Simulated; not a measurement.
# Ca3Li3Hg3, a composed functional: a self-consistent calculation at fixed positions

Program: an electronic-structure code (development build), plane waves with its own PAW datasets. The cell is a known structure type with other elements put in, at an estimated volume. It was generated, and needn't be a real material.

## Input

Lengths are in Å, energies in eV and positions fractional. Keys for the starting density, mixing and convergence are left out.

```yaml
crystal:
  lattice:
    - [2.375456, 4.114408, 0.0]
    - [-2.375456, 4.114408, 0.0]
    - [0.0, 0.0, 10.584335]
  atoms:
    - { symbol: Ca, position: [0.0, 0.0, 0.3342] }
    - { symbol: Ca, position: [0.0, 0.0, 0.6658] }
    - { symbol: Ca, position: [0.0, 0.0, 0.0] }
    - { symbol: Li, position: [0.6667, 0.6666, 0.208] }
    - { symbol: Li, position: [0.6666, 0.6667, 0.792] }
    - { symbol: Li, position: [0.3333, 0.3334, 0.5] }
    - { symbol: Hg, position: [0.3333, 0.3334, 0.1533] }
    - { symbol: Hg, position: [0.3334, 0.3333, 0.8467] }
    - { symbol: Hg, position: [0.6667, 0.6666, 0.5] }
kpoints:
  mp_grid: { grid: [5, 5, 2], shift: [0.0, 0.0, 0.0] }
magnetization:
  spin_polarized: false
scf:
  occupations: { method: fermi_dirac }
  lower_state_search: "off"
hamiltonian:
  pseudopotentials: { kind: paw }
  xc: { exchange: b88, correlation: pbe }
basis:
  ecutwfc: 420
```

## Result

- Free energy: -47649.4351 eV per cell, -5294.3817 eV per atom (its zero depends on the PAW datasets)
- Energy extrapolated to zero smearing: -47649.3361 eV per cell
- Valence electrons: 99
- k-points at the start of the run: 26
- Spin: not polarised

Electrons near each atom are the smooth valence density's integral over a sphere (radii in Å: Ca 1.40, Li 1.40, Hg 1.40). The spheres may overlap, only waves up to 11 Å⁻¹ are summed, and the values aren't ionic charges.

| Atom | Electrons |
|---|---|
| Ca 1 | 8.43 |
| Ca 2 | 8.43 |
| Ca 3 | 8.43 |
| Li 4 | 2.71 |
| Li 5 | 2.71 |
| Li 6 | 2.73 |
| Hg 7 | 18.65 |
| Hg 8 | 18.65 |
| Hg 9 | 18.68 |

Long-wave Fourier components of the smooth valence density, as its integral over the cell times exp(-iG·r), in electrons:

| h k l | d, Å | Re | Im |
|---|---|---|---|
| 0 0 1 | 10.584 | 1.28 | 0.00 |
| 0 0 2 | 5.292 | 3.56 | 0.00 |
| 0 1 0 | 4.114 | -5.52 | -11.4 |
| 1 0 0 | 4.114 | -5.51 | -11.4 |
| 1 1 0 | 4.114 | -5.50 | 11.4 |
| 0 1 1 | 3.835 | -0.59 | -24.7 |
| 0 1 -1 | 3.835 | -0.60 | -24.7 |
| 1 0 1 | 3.835 | -0.60 | -24.7 |
| 1 0 -1 | 3.835 | -0.60 | -24.7 |
| 1 1 1 | 3.835 | -0.60 | 24.7 |
| 1 1 -1 | 3.835 | -0.60 | 24.7 |
| 0 0 3 | 3.528 | -27.5 | 0.00 |
| 0 1 2 | 3.248 | -1.20 | 15.0 |
| 0 1 -2 | 3.248 | -1.21 | 15.0 |

This state isn't known to be the ground state.
